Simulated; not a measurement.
# Dy2Br4, r2SCAN: a self-consistent calculation at fixed positions

Program: an electronic-structure code (development build), plane waves with its own PAW datasets. The cell is disordered. It was generated, and needn't be a real material.

## Input

Lengths are in Å, energies in eV and positions fractional. Keys for the starting density, mixing and convergence are left out.

```yaml
crystal:
  lattice:
    - [6.831178, -0.153922, -0.211269]
    - [1.264981, 5.52047, 1.901368]
    - [-2.264137, -0.035363, 5.723721]
  atoms:
    - { symbol: Dy, position: [0.51828, 0.260308, 0.487218] }
    - { symbol: Dy, position: [0.612272, 0.820467, 0.120368] }
    - { symbol: Br, position: [0.351693, 0.42764, 0.877268] }
    - { symbol: Br, position: [0.883928, 0.297855, 0.078599] }
    - { symbol: Br, position: [0.242792, 0.829132, 0.434248] }
    - { symbol: Br, position: [0.926766, 0.742247, 0.743894] }
kpoints:
  mp_grid: { grid: [3, 3, 4], shift: [0.5, 0.0, 0.0] }
magnetization:
  spin_polarized: false
scf:
  occupations: { method: fermi_dirac, width: 0.1182 }
  lower_state_search: standard
hamiltonian:
  pseudopotentials: { kind: paw }
  xc: r2scan
basis:
  ecutwfc: 500
```

## Result

- Free energy: -32405.1753 eV per cell, -5400.8626 eV per atom (its zero depends on the PAW datasets)
- Energy extrapolated to zero smearing: -32404.7253 eV per cell
- Valence electrons: 68
- k-points at the start of the run: 19
- Spin: not polarised

Electrons near each atom are the smooth valence density's integral over a sphere (radii in Å: Dy 1.40, Br 1.40). The spheres may overlap, only waves up to 11 Å⁻¹ are summed, and the values aren't ionic charges.

| Atom | Electrons |
|---|---|
| Dy 1 | 17.68 |
| Dy 2 | 17.68 |
| Br 3 | 6.11 |
| Br 4 | 6.07 |
| Br 5 | 6.06 |
| Br 6 | 6.06 |

Long-wave Fourier components of the smooth valence density, as its integral over the cell times exp(-iG·r), in electrons:

| h k l | d, Å | Re | Im |
|---|---|---|---|
| 1 0 0 | 5.996 | -23.7 | 9.21 |
| 0 1 0 | 5.577 | 1.94 | 1.02 |
| 1 0 -1 | 5.388 | 0.50 | 0.32 |
| 0 0 1 | 5.364 | -0.94 | -8.26 |
| 1 1 0 | 4.863 | -6.57 | 11.7 |
| 0 1 1 | 4.670 | 3.82 | 7.94 |
| 1 -1 -1 | 3.977 | -5.02 | 25.4 |
| 1 1 -1 | 3.780 | -1.64 | -22.5 |
| 1 -1 0 | 3.589 | 1.51 | -2.18 |
| 1 1 1 | 3.448 | -23.4 | -11.6 |
| 0 1 -1 | 3.372 | -4.23 | 21.8 |
| 2 0 -1 | 3.338 | 3.99 | -1.25 |
| 1 0 1 | 3.321 | 12.6 | 16.5 |
| 2 1 -1 | 3.049 | 23.1 | 19.6 |

This state isn't known to be the ground state.
